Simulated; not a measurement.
# Ti2O4, r2SCAN: a self-consistent calculation at fixed positions

Program: an electronic-structure code (development build), plane waves with its own PAW datasets. The cell is a known structure type with other elements put in, at an estimated volume. It was generated, and needn't be a real material.

## Input

Lengths are in Å, energies in eV and positions fractional. Keys for the starting density, mixing and convergence are left out.

```yaml
crystal:
  lattice:
    - [4.315286, 0.0, 0.0]
    - [0.0, 4.315286, 0.0]
    - [0.0, 0.0, 2.902207]
  atoms:
    - { symbol: Ti, position: [0.0, 0.0, 0.0] }
    - { symbol: Ti, position: [0.5, 0.5, 0.5] }
    - { symbol: O, position: [0.3065, 0.3065, 0.0] }
    - { symbol: O, position: [0.1935, 0.8065, 0.5] }
    - { symbol: O, position: [0.6935, 0.6935, 0.0] }
    - { symbol: O, position: [0.8065, 0.1935, 0.5] }
kpoints:
  mp_grid: { grid: [4, 4, 6], shift: [0.5, 0.5, 0.0] }
magnetization:
  spin_polarized: false
scf:
  occupations: { method: fermi_dirac }
hamiltonian:
  pseudopotentials: { kind: paw }
  xc: r2scan
basis:
  ecutwfc: 500
```

## Result

- Free energy: -7291.4516 eV per cell, -1215.2419 eV per atom (its zero depends on the PAW datasets)
- Energy extrapolated to zero smearing: -7291.4516 eV per cell
- Valence electrons: 48
- k-points at the start of the run: 12
- Spin: not polarised

Electrons near each atom are the smooth valence density's integral over a sphere (radii in Å: Ti 1.40, O 0.95). The spheres may overlap, only waves up to 11 Å⁻¹ are summed, and the values aren't ionic charges.

| Atom | Electrons |
|---|---|
| Ti 1 | 12.83 |
| Ti 2 | 12.83 |
| O 3 | 5.93 |
| O 4 | 5.93 |
| O 5 | 5.93 |
| O 6 | 5.93 |

Long-wave Fourier components of the smooth valence density, as its integral over the cell times exp(-iG·r), in electrons:

| h k l | d, Å | Re | Im |
|---|---|---|---|
| 1 1 0 | 3.051 | 16.6 | 0.00 |
| 1 -1 0 | 3.051 | 16.6 | 0.00 |
| 0 1 1 | 2.408 | 6.43 | 0.00 |
| 0 1 -1 | 2.408 | 6.43 | 0.00 |
| 1 0 1 | 2.408 | 6.43 | 0.00 |
| 1 0 -1 | 2.408 | 6.43 | 0.00 |
| 0 2 0 | 2.158 | 0.23 | 0.00 |
| 2 0 0 | 2.158 | 0.23 | 0.00 |
| 1 1 1 | 2.103 | -11.7 | 0.00 |
| 1 1 -1 | 2.103 | -11.7 | 0.00 |
| 1 -1 1 | 2.103 | 11.7 | 0.00 |
| 1 -1 -1 | 2.103 | 11.7 | 0.00 |
| 1 2 0 | 1.930 | 7.20 | 0.00 |
| 1 -2 0 | 1.930 | -7.20 | 0.00 |

This state isn't known to be the ground state.
